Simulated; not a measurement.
# Cu4CdHo, PBE: a self-consistent calculation at fixed positions

Program: an electronic-structure code (development build), plane waves with its own PAW datasets. The cell is a known structure type with other elements put in, then strained and with its atoms displaced. It was generated, and needn't be a real material.

## Input

Lengths are in Å, energies in eV and positions fractional. Keys for the starting density, mixing and convergence are left out.

```yaml
crystal:
  lattice:
    - [0.083039, 3.51756, 3.518211]
    - [3.626602, 0.049381, 3.551869]
    - [3.660316, 3.584932, 0.015667]
  atoms:
    - { symbol: Cu, position: [0.397832, 0.384438, 0.354077] }
    - { symbol: Cu, position: [0.902954, 0.36861, 0.35216] }
    - { symbol: Cu, position: [0.410393, 0.376192, 0.863915] }
    - { symbol: Cu, position: [0.344552, 0.891004, 0.405274] }
    - { symbol: Cd, position: [0.042998, 0.961069, 0.002711] }
    - { symbol: Ho, position: [0.724201, 0.773662, 0.767151] }
kpoints:
  mp_grid: { grid: [5, 5, 4], shift: [0.0, 0.0, 0.0] }
magnetization:
  spin_polarized: false
scf:
  occupations: { method: fermi_dirac }
  lower_state_search: "off"
hamiltonian:
  pseudopotentials: { kind: paw }
  xc: pbe
basis:
  ecutwfc: 420
```

## Result

- Free energy: -46072.7910 eV per cell, -7678.7985 eV per atom (its zero depends on the PAW datasets)
- Energy extrapolated to zero smearing: -46072.4294 eV per cell
- Valence electrons: 117
- k-points at the start of the run: 51
- Spin: not polarised

Electrons near each atom are the smooth valence density's integral over a sphere (radii in Å: Cu 1.40, Cd 1.40, Ho 1.40). The spheres may overlap, only waves up to 11 Å⁻¹ are summed, and the values aren't ionic charges.

| Atom | Electrons |
|---|---|
| Cu 1 | 18.78 |
| Cu 2 | 18.79 |
| Cu 3 | 18.78 |
| Cu 4 | 18.79 |
| Cd 5 | 18.91 |
| Ho 6 | 19.08 |

Long-wave Fourier components of the smooth valence density, as its integral over the cell times exp(-iG·r), in electrons:

| h k l | d, Å | Re | Im |
|---|---|---|---|
| 1 1 1 | 4.157 | -6.46 | 8.17 |
| 0 0 1 | 4.133 | -4.84 | -7.03 |
| 0 1 0 | 4.082 | -4.41 | -4.12 |
| 1 0 0 | 4.030 | -9.91 | -10.9 |
| 0 1 1 | 3.600 | -7.61 | 7.64 |
| 1 1 0 | 3.527 | 5.86 | -1.12 |
| 1 0 1 | 3.525 | -3.45 | -4.84 |
| 1 1 2 | 2.561 | 23.0 | -4.53 |
| 1 2 1 | 2.537 | 23.3 | 2.31 |
| 1 0 -1 | 2.502 | 22.4 | 9.52 |
| 0 1 -1 | 2.500 | 22.8 | -1.51 |
| 2 1 1 | 2.486 | 22.2 | -1.48 |
| 1 -1 0 | 2.478 | 21.7 | -6.99 |
| 1 2 2 | 2.190 | 36.0 | 22.6 |

This state isn't known to be the ground state.
